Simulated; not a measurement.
# Cs2Sm2Mn2Se6, PBE: a self-consistent calculation at fixed positions

Program: an electronic-structure code (development build), plane waves with its own PAW datasets. The cell is strained, with displaced atoms. It was generated, and needn't be a real material.

## Input

Lengths are in Å, energies in eV and positions fractional. Keys for the starting density, mixing and convergence are left out.

```yaml
crystal:
  lattice:
    - [4.236488, -0.035499, -0.057742]
    - [2.183694, -7.855034, -0.149753]
    - [0.15206, -0.172661, -11.239278]
  atoms:
    - { symbol: Cs, position: [0.713759, 0.533911, 0.757177] }
    - { symbol: Cs, position: [0.282582, 0.483475, 0.241726] }
    - { symbol: Sm, position: [0.043475, 0.987002, 0.998478] }
    - { symbol: Sm, position: [0.033504, 0.961984, 0.500386] }
    - { symbol: Mn, position: [0.396802, 0.105464, 0.745778] }
    - { symbol: Mn, position: [0.584572, 0.898127, 0.265911] }
    - { symbol: Se, position: [0.498498, 0.224601, 0.930842] }
    - { symbol: Se, position: [0.644098, 0.725005, 0.417342] }
    - { symbol: Se, position: [0.588161, 0.742858, 0.049733] }
    - { symbol: Se, position: [0.40784, 0.239867, 0.556307] }
    - { symbol: Se, position: [0.028708, 0.918733, 0.744998] }
    - { symbol: Se, position: [0.990333, 0.084506, 0.258058] }
kpoints:
  mp_grid: { grid: [5, 3, 2], shift: [0.0, 0.0, 0.0] }
magnetization:
  spin_polarized: false
scf:
  occupations: { method: fermi_dirac }
  lower_state_search: "off"
hamiltonian:
  pseudopotentials: { kind: paw }
  xc: pbe
basis:
  ecutwfc: 420
```

## Result

- Free energy: -68444.6653 eV per cell, -5703.7221 eV per atom (its zero depends on the PAW datasets)
- Energy extrapolated to zero smearing: -68443.7453 eV per cell
- Valence electrons: 176
- k-points at the start of the run: 16
- Spin: not polarised

Electrons near each atom are the smooth valence density's integral over a sphere (radii in Å: Cs 1.40, Sm 1.40, Mn 1.40, Se 1.40). The spheres may overlap, only waves up to 11 Å⁻¹ are summed, and the values aren't ionic charges.

| Atom | Electrons |
|---|---|
| Cs 1 | 6.69 |
| Cs 2 | 6.69 |
| Sm 3 | 13.75 |
| Sm 4 | 13.69 |
| Mn 5 | 14.38 |
| Mn 6 | 14.50 |
| Se 7 | 15.10 |
| Se 8 | 15.24 |
| Se 9 | 15.04 |
| Se 10 | 15.00 |
| Se 11 | 15.11 |
| Se 12 | 15.04 |

Long-wave Fourier components of the smooth valence density, as its integral over the cell times exp(-iG·r), in electrons:

| h k l | d, Å | Re | Im |
|---|---|---|---|
| 0 0 1 | 11.232 | -1.48 | -0.32 |
| 0 1 0 | 7.834 | 62.2 | 4.82 |
| 0 1 1 | 6.519 | 22.6 | 2.48 |
| 0 1 -1 | 6.335 | -22.8 | -3.42 |
| 0 0 2 | 5.616 | -2.44 | 8.14 |
| 0 1 2 | 4.632 | -11.8 | 4.45 |
| 0 1 -2 | 4.500 | -5.82 | 0.75 |
| 1 1 0 | 4.105 | -3.04 | -2.33 |
| 1 0 0 | 4.072 | -17.8 | 1.71 |
| 0 2 0 | 3.917 | -1.38 | -5.19 |
| 1 1 1 | 3.898 | -11.7 | 0.29 |
| 1 0 1 | 3.850 | 11.7 | 1.76 |
| 1 1 -1 | 3.814 | 25.9 | -5.54 |
| 1 0 -1 | 3.806 | -21.6 | 4.16 |

This state isn't known to be the ground state.
